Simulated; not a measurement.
# ReO6Sr2Zn, PBE: a self-consistent calculation at fixed positions

Program: an electronic-structure code (development build), plane waves with its own PAW datasets. The cell is strained, with displaced atoms. It was generated, and needn't be a real material.

## Input

Lengths are in Å, energies in eV and positions fractional. Keys for the starting density, mixing and convergence are left out.

```yaml
crystal:
  lattice:
    - [0.002152, 5.474755, -0.03852]
    - [5.451292, 0.002152, 0.064459]
    - [2.680472, 2.766093, -3.945294]
  atoms:
    - { symbol: Re, position: [0.502659, 0.50553, 0.995914] }
    - { symbol: O, position: [0.255629, 0.256781, 0.492072] }
    - { symbol: O, position: [0.743517, 0.74077, 0.514847] }
    - { symbol: O, position: [0.222781, 0.28439, 0.000191] }
    - { symbol: O, position: [0.286485, 0.77381, 0.003144] }
    - { symbol: O, position: [0.776294, 0.709102, 0.003681] }
    - { symbol: O, position: [0.695345, 0.228923, 0.006786] }
    - { symbol: Sr, position: [0.757296, 0.254973, 0.497665] }
    - { symbol: Sr, position: [0.246182, 0.747781, 0.507324] }
    - { symbol: Zn, position: [0.003133, 0.006637, 0.999656] }
kpoints:
  mp_grid: { grid: [4, 4, 5], shift: [0.0, 0.0, 0.5] }
magnetization:
  spin_polarized: false
scf:
  occupations: { method: fermi_dirac }
  lower_state_search: "off"
hamiltonian:
  pseudopotentials: { kind: paw }
  xc: pbe
basis:
  ecutwfc: 420
```

## Result

- Free energy: -24686.4309 eV per cell, -2468.6431 eV per atom (its zero depends on the PAW datasets)
- Energy extrapolated to zero smearing: -24686.3454 eV per cell
- Valence electrons: 83
- k-points at the start of the run: 42
- Spin: not polarised

Electrons near each atom are the smooth valence density's integral over a sphere (radii in Å: Re 1.40, O 0.95, Sr 1.40, Zn 1.40). The spheres may overlap, only waves up to 11 Å⁻¹ are summed, and the values aren't ionic charges.

| Atom | Electrons |
|---|---|
| Re 1 | 14.96 |
| O 2 | 5.75 |
| O 3 | 5.77 |
| O 4 | 5.78 |
| O 5 | 5.78 |
| O 6 | 5.78 |
| O 7 | 5.81 |
| Sr 8 | 8.07 |
| Sr 9 | 8.08 |
| Zn 10 | 12.08 |

Long-wave Fourier components of the smooth valence density, as its integral over the cell times exp(-iG·r), in electrons:

| h k l | d, Å | Re | Im |
|---|---|---|---|
| 0 1 0 | 4.539 | -2.88 | -0.12 |
| 1 0 1 | 4.532 | -2.42 | -0.35 |
| 1 0 0 | 4.473 | -2.12 | -0.23 |
| 0 1 1 | 4.440 | -2.29 | -0.34 |
| 0 0 1 | 3.957 | 17.7 | 0.25 |
| 1 1 1 | 3.864 | 16.7 | -0.46 |
| 1 -1 0 | 3.860 | 16.9 | -0.46 |
| 1 -1 1 | 2.801 | 14.8 | 0.08 |
| 1 1 0 | 2.774 | 14.5 | -0.96 |
| 1 1 2 | 2.755 | 14.4 | -0.70 |
| 2 0 1 | 2.737 | 16.9 | -1.35 |
| 1 -1 -1 | 2.727 | 14.4 | -0.78 |
| 0 2 1 | 2.725 | 16.1 | -1.12 |
| 0 1 -1 | 2.397 | 1.85 | 0.05 |

This state isn't known to be the ground state.
